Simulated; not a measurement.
# PdCs2I6, a composed functional: a self-consistent calculation at fixed positions

Program: an electronic-structure code (development build), plane waves with its own PAW datasets. The cell is strained, with displaced atoms. It was generated, and needn't be a real material.

## Input

Lengths are in Å, energies in eV and positions fractional. Keys for the starting density, mixing and convergence are left out.

```yaml
crystal:
  lattice:
    - [-4.510815, 4.518469, 4.636061]
    - [4.510193, -4.520868, 4.637789]
    - [4.502145, 4.512198, -4.638394]
  atoms:
    - { symbol: Pd, position: [0.996756, 0.966359, 0.018798] }
    - { symbol: Cs, position: [0.77158, 0.282867, 0.561325] }
    - { symbol: Cs, position: [0.298282, 0.786352, 0.536627] }
    - { symbol: I, position: [0.795464, 0.786534, 0.599204] }
    - { symbol: I, position: [0.76727, 0.20141, 0.019303] }
    - { symbol: I, position: [0.213072, 0.204317, 0.430975] }
    - { symbol: I, position: [0.189352, 0.775923, 0.94905] }
    - { symbol: I, position: [0.639007, 0.655884, 0.989219] }
    - { symbol: I, position: [0.37365, 0.346941, 0.016698] }
kpoints:
  mp_grid: { grid: [3, 3, 3], shift: [0.5, 0.5, 0.0] }
magnetization:
  spin_polarized: false
scf:
  occupations: { method: fermi_dirac }
  lower_state_search: "off"
hamiltonian:
  pseudopotentials: { kind: paw }
  xc: { exchange: rpbe, correlation: none }
basis:
  ecutwfc: 420
```

## Result

- Free energy: -62782.9572 eV per cell, -6975.8841 eV per atom (its zero depends on the PAW datasets)
- Energy extrapolated to zero smearing: -62782.9514 eV per cell
- Valence electrons: 138
- k-points at the start of the run: 14
- Spin: not polarised

Electrons near each atom are the smooth valence density's integral over a sphere (radii in Å: Pd 1.40, Cs 1.40, I 1.40). The spheres may overlap, only waves up to 11 Å⁻¹ are summed, and the values aren't ionic charges.

| Atom | Electrons |
|---|---|
| Pd 1 | 17.23 |
| Cs 2 | 6.68 |
| Cs 3 | 6.68 |
| I 4 | 15.11 |
| I 5 | 15.08 |
| I 6 | 15.12 |
| I 7 | 15.17 |
| I 8 | 15.03 |
| I 9 | 15.03 |

Long-wave Fourier components of the smooth valence density, as its integral over the cell times exp(-iG·r), in electrons:

| h k l | d, Å | Re | Im |
|---|---|---|---|
| 0 1 -1 | 6.472 | 20.5 | 5.55 |
| 1 0 0 | 6.468 | 9.89 | 2.17 |
| 1 0 -1 | 6.464 | 8.81 | 3.41 |
| 0 1 0 | 6.463 | 13.7 | 4.16 |
| 1 -1 0 | 6.385 | 35.2 | -7.32 |
| 0 0 1 | 6.373 | 36.1 | 6.91 |
| 1 1 -1 | 4.637 | 47.4 | 12.1 |
| 1 -1 1 | 4.515 | 6.78 | -8.76 |
| 1 -1 -1 | 4.506 | 2.11 | 1.77 |
| 0 2 -1 | 3.752 | 14.5 | 8.65 |
| 2 0 -1 | 3.752 | 18.2 | -1.70 |
| 1 1 -2 | 3.750 | 12.2 | 3.92 |
| 1 1 0 | 3.749 | 17.8 | 4.60 |
| 1 -2 1 | 3.704 | -9.89 | -9.22 |

This state isn't known to be the ground state.
